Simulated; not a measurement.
# HYbRu3, a composed functional: a self-consistent calculation at fixed positions

Program: an electronic-structure code (development build), plane waves with its own PAW datasets. The cell is a known structure type with other elements put in, at an estimated volume. It was generated, and needn't be a real material.

## Input

Lengths are in Å, energies in eV and positions fractional. Keys for the starting density, mixing and convergence are left out.

```yaml
crystal:
  lattice:
    - [4.191565, 0.0, 0.0]
    - [0.0, 4.191565, 0.0]
    - [0.0, 0.0, 4.191565]
  atoms:
    - { symbol: H, position: [0.5, 0.5, 0.5] }
    - { symbol: Yb, position: [0.0, 0.0, 0.0] }
    - { symbol: Ru, position: [0.0, 0.5, 0.5] }
    - { symbol: Ru, position: [0.5, 0.0, 0.5] }
    - { symbol: Ru, position: [0.5, 0.5, 0.0] }
kpoints:
  mp_grid: { grid: [3, 3, 3], shift: [0, 0, 0] }
magnetization:
  spin_polarized: false
scf:
  occupations: { method: fermi_dirac }
hamiltonian:
  pseudopotentials: { kind: paw }
  xc:
    exchange: pbe
    correlation: pbe
    exx: { coeff: 0.146, omega: 0.281 }
basis:
  ecutwfc: 420
```

## Result

The hybrid ran on the mesh above. Its free energy and density were then corrected to a 4×4×4 mesh, by adding the change that a PBE run showed between the two meshes.

- Free energy: -31447.2259 eV per cell, -6289.4452 eV per atom (its zero depends on the PAW datasets)
- Valence electrons: 73
- k-points at the start of the run: 4
- Spin: not polarised

Electrons near each atom are the smooth valence density's integral over a sphere (radii in Å: H 0.66, Yb 1.40, Ru 1.40). The spheres may overlap, only waves up to 11 Å⁻¹ are summed, and the values aren't ionic charges.

| Atom | Electrons |
|---|---|
| H 1 | 0.62 |
| Yb 2 | 22.26 |
| Ru 3 | 14.99 |
| Ru 4 | 14.99 |
| Ru 5 | 14.99 |

Long-wave Fourier components of the smooth valence density, as its integral over the cell times exp(-iG·r), in electrons:

| h k l | d, Å | Re | Im |
|---|---|---|---|
| 0 0 1 | 4.192 | 6.43 | 0.00 |
| 0 1 0 | 4.192 | 6.43 | 0.00 |
| 1 0 0 | 4.192 | 6.43 | 0.00 |
| 0 1 1 | 2.964 | 7.36 | 0.00 |
| 0 1 -1 | 2.964 | 7.36 | 0.00 |
| 1 0 1 | 2.964 | 7.36 | 0.00 |
| 1 0 -1 | 2.964 | 7.36 | 0.00 |
| 1 1 0 | 2.964 | 7.36 | 0.00 |
| 1 -1 0 | 2.964 | 7.36 | 0.00 |
| 1 1 1 | 2.420 | 36.5 | 0.00 |
| 1 1 -1 | 2.420 | 36.5 | 0.00 |
| 1 -1 1 | 2.420 | 36.5 | 0.00 |
| 1 -1 -1 | 2.420 | 36.5 | 0.00 |
| 0 0 2 | 2.096 | 31.5 | 0.00 |

This state isn't known to be the ground state.
